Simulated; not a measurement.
# Zr, a composed functional: a self-consistent calculation at fixed positions

Program: an electronic-structure code (development build), plane waves with its own PAW datasets. The system is an isolated atom, molecule or cluster in a periodic box.

## Input

Lengths are in Å, energies in eV and positions fractional. Keys for the starting density, mixing and convergence are left out.

```yaml
crystal:
  lattice:
    - [11.624107, 0.0, 0.0]
    - [0.0, 10.992408, 0.0]
    - [0.0, 0.0, 11.852256]
  atoms:
    - { symbol: Zr, position: [0.753386, 0.636402, 0.318266] }
kpoints:
  mp_grid: { grid: [1, 1, 1], shift: [0.0, 0.0, 0.0] }
magnetization:
  spin_polarized: false
scf:
  occupations: { method: gaussian, width: 0.0146 }
  lower_state_search: "off"
hamiltonian:
  pseudopotentials: { kind: paw }
  xc: { exchange: r2scan, correlation: pbe }
basis:
  ecutwfc: 500
```

## Result

- Free energy: -4186.6625 eV per cell, -4186.6625 eV per atom (its zero depends on the PAW datasets)
- Energy extrapolated to zero smearing: -4186.6625 eV per cell
- Valence electrons: 12
- k-points at the start of the run: 1
- Spin: not polarised

Electrons near each atom are the smooth valence density's integral over a sphere (radii in Å: Zr 1.40). The spheres may overlap, only waves up to 11 Å⁻¹ are summed, and the values aren't ionic charges.

| Atom | Electrons |
|---|---|
| Zr 1 | 9.66 |

Long-wave Fourier components of the smooth valence density, as its integral over the cell times exp(-iG·r), in electrons:

| h k l | d, Å | Re | Im |
|---|---|---|---|
| 0 0 1 | 11.852 | -4.68 | -10.2 |
| 1 0 0 | 11.624 | 0.24 | 11.2 |
| 0 1 0 | 10.992 | -7.29 | 8.42 |
| 1 0 1 | 8.299 | 9.50 | -4.59 |
| 1 0 -1 | 8.299 | -9.69 | -4.19 |
| 0 1 1 | 8.060 | 10.1 | 2.95 |
| 0 1 -1 | 8.060 | -4.36 | -9.56 |
| 1 1 0 | 7.987 | -8.05 | -6.67 |
| 1 -1 0 | 7.987 | 7.76 | -7.01 |
| 1 1 1 | 6.623 | -2.58 | 9.55 |
| 1 1 -1 | 6.623 | 8.92 | -4.30 |
| 1 -1 1 | 6.623 | -9.09 | -3.92 |
| 1 -1 -1 | 6.623 | 2.98 | 9.44 |
| 0 0 2 | 5.926 | -6.18 | 7.15 |

This state isn't known to be the ground state.
